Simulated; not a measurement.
# Hg2N4Cl4Cu, r2SCAN: a self-consistent calculation at fixed positions

Program: an electronic-structure code (development build), plane waves with its own PAW datasets. The cell is a crystal's, with a point defect. It was generated, and needn't be a real material.

## Input

Lengths are in Å, energies in eV and positions fractional. Keys for the starting density, mixing and convergence are left out.

```yaml
crystal:
  lattice:
    - [4.234801, 4.252562, 0.025377]
    - [4.272019, -4.28978, 0.074912]
    - [-0.100289, 0.049535, -8.359162]
  atoms:
    - { symbol: Hg, position: [0.992099, 0.993764, 0.007747] }
    - { symbol: Hg, position: [0.010201, 0.018282, 0.485064] }
    - { symbol: "N", position: [0.271816, 0.747269, 0.999511] }
    - { symbol: "N", position: [0.242007, 0.766915, 0.470395] }
    - { symbol: "N", position: [0.752115, 0.267555, 0.996036] }
    - { symbol: "N", position: [0.775213, 0.277032, 0.487135] }
    - { symbol: Cl, position: [0.268649, 0.222678, 0.258218] }
    - { symbol: Cl, position: [0.246295, 0.302871, 0.733754] }
    - { symbol: Cl, position: [0.744376, 0.708179, 0.252136] }
    - { symbol: Cl, position: [0.752001, 0.730928, 0.755596] }
    - { symbol: Cu, position: [0.534155, 0.974578, 0.492428], spin: 1.0 }
  symmetry: { detect: false, time_reversal: true }
kpoints:
  mp_grid: { grid: [3, 3, 2], shift: [0.0, 0.0, 0.5] }
magnetization:
  spin_polarized: true
scf:
  occupations: { method: gaussian, width: 0.0195 }
  lower_state_search: "off"
hamiltonian:
  pseudopotentials: { kind: paw }
  xc: r2scan
total_charge: -1
basis:
  ecutwfc: 500
```

## Result

- Free energy: -40142.1752 eV per cell, -3649.2887 eV per atom (its zero depends on the PAW datasets)
- Energy extrapolated to zero smearing: -40142.1749 eV per cell
- Valence electrons: 108
- k-points at the start of the run: 9
- Spin: collinear
- Total spin moment of the cell: about 6.0 μB

Electrons near each atom are the smooth valence density's integral over a sphere (radii in Å: Hg 1.40, N 1.02, Cl 1.28, Cu 1.40). The spheres may overlap, only waves up to 11 Å⁻¹ are summed, and the values aren't ionic charges. The spin moments are the program's own, from other spheres that don't overlap.

| Atom | Electrons | Spin moment, μB |
|---|---|---|
| Hg 1 | 18.47 | 0.04 |
| Hg 2 | 18.70 | 0.05 |
| N 3 | 4.13 | 2.13 |
| N 4 | 4.40 | -1.36 |
| N 5 | 4.17 | 1.98 |
| N 6 | 4.30 | 1.62 |
| Cl 7 | 6.13 | 0.10 |
| Cl 8 | 6.09 | 0.18 |
| Cl 9 | 6.10 | 0.16 |
| Cl 10 | 6.10 | 0.16 |
| Cu 11 | 17.98 | 0.12 |

Long-wave Fourier components of the smooth valence density, as its integral over the cell times exp(-iG·r), in electrons:

| h k l | d, Å | Re | Im |
|---|---|---|---|
| 0 0 1 | 8.357 | -19.0 | -4.61 |
| 0 1 0 | 6.053 | 47.8 | 1.76 |
| 1 0 0 | 6.001 | 17.3 | 3.49 |
| 0 1 -1 | 4.961 | -16.7 | 5.83 |
| 1 0 -1 | 4.895 | 15.5 | -0.09 |
| 1 0 1 | 4.855 | 14.7 | -1.25 |
| 0 1 1 | 4.845 | -16.3 | -4.40 |
| 1 -1 0 | 4.271 | 19.5 | 5.00 |
| 1 1 0 | 4.252 | 10.4 | -3.72 |
| 0 0 2 | 4.178 | 42.2 | 5.26 |
| 1 1 -1 | 3.827 | 19.4 | 5.56 |
| 1 -1 1 | 3.821 | 11.2 | -6.11 |
| 1 -1 -1 | 3.785 | 17.4 | -5.13 |
| 1 1 1 | 3.754 | 13.7 | 1.19 |

This state isn't known to be the ground state.
